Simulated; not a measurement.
# Ta2S4Fe2, PBE with spin-orbit coupling: a self-consistent calculation at fixed positions

Program: an electronic-structure code (development build), plane waves with its own PAW datasets. The cell is a known structure type with other elements put in, at an estimated volume. It was generated, and needn't be a real material.

## Input

Lengths are in Å, energies in eV and positions fractional. Keys for the starting density, mixing and convergence are left out.

```yaml
crystal:
  lattice:
    - [1.5356, 2.659733, 0.0]
    - [-1.5356, 2.659733, 0.0]
    - [0.0, 0.0, 16.197727]
  atoms:
    - { symbol: Ta, position: [0.3333, 0.3334, 0.25] }
    - { symbol: Ta, position: [0.6666, 0.6667, 0.75] }
    - { symbol: S, position: [0.0, 0.0, 0.1606] }
    - { symbol: S, position: [0.0, 0.0, 0.6606] }
    - { symbol: S, position: [0.0, 0.0, 0.3394] }
    - { symbol: S, position: [0.0, 0.0, 0.8394] }
    - { symbol: Fe, position: [0.0, 0.0, 0.0], spin: 4, spin_axis: [0.0, 0.0, 1.0] }
    - { symbol: Fe, position: [0.0, 0.0, 0.5], spin: -4, spin_axis: [0.0, 0.0, 1.0] }
kpoints:
  mp_grid: { grid: [7, 7, 2], shift: [0.0, 0.0, 0.5] }
magnetization:
  noncollinear: true
  spin_orbit: true
scf:
  occupations: { method: fermi_dirac }
hamiltonian:
  pseudopotentials: { kind: paw_fr }
  xc: pbe
basis:
  ecutwfc: 420
```

## Result

- Free energy: -32479.8903 eV per cell, -4059.9863 eV per atom (its zero depends on the PAW datasets)
- Energy extrapolated to zero smearing: -32479.7853 eV per cell
- Valence electrons: 82
- k-points at the start of the run: 32
- Spin: spinor wavefunctions
- Total spin moment of the cell: about (0.0, 0.0, 0.0) μB

Electrons near each atom are the smooth valence density's integral over a sphere (radii in Å: Ta 1.40, S 1.32, Fe 1.40). The spheres may overlap, only waves up to 11 Å⁻¹ are summed, and the values aren't ionic charges. The spin moments are the program's own, under a smooth weight round each atom that overlaps its neighbours', so an atom can show some of a neighbour's spin and they needn't add up to the total.

| Atom | Electrons | Spin moment (x, y, z), μB |
|---|---|---|
| Ta 1 | 12.26 | 0.00, 0.00, 0.00 |
| Ta 2 | 12.26 | 0.00, 0.00, 0.00 |
| S 3 | 5.89 | 0.00, 0.00, 0.00 |
| S 4 | 5.89 | 0.00, 0.00, 0.00 |
| S 5 | 5.89 | 0.00, 0.00, 0.00 |
| S 6 | 5.89 | 0.00, 0.00, 0.00 |
| Fe 7 | 14.94 | 0.00, 0.00, 2.89 |
| Fe 8 | 14.94 | 0.00, 0.00, -2.89 |

Long-wave Fourier components of the smooth valence density, as its integral over the cell times exp(-iG·r), in electrons:

| h k l | d, Å | Re | Im |
|---|---|---|---|
| 0 0 2 | 8.099 | -2.44 | 0.00 |
| 0 0 4 | 4.049 | 34.0 | 0.00 |
| 0 0 6 | 2.700 | 18.3 | 0.00 |
| 0 1 0 | 2.660 | 23.7 | 0.00 |
| 1 0 0 | 2.660 | 23.7 | 0.00 |
| 1 1 0 | 2.660 | 23.7 | 0.00 |
| 0 1 1 | 2.625 | -9.72 | 0.00 |
| 0 1 -1 | 2.625 | 9.72 | 0.00 |
| 1 0 1 | 2.625 | -9.72 | 0.00 |
| 1 0 -1 | 2.625 | 9.72 | 0.00 |
| 1 1 1 | 2.625 | 9.72 | 0.00 |
| 1 1 -1 | 2.625 | -9.72 | 0.00 |
| 0 1 2 | 2.527 | 22.3 | 0.00 |
| 0 1 -2 | 2.527 | 22.3 | 0.00 |

This state isn't known to be the ground state.
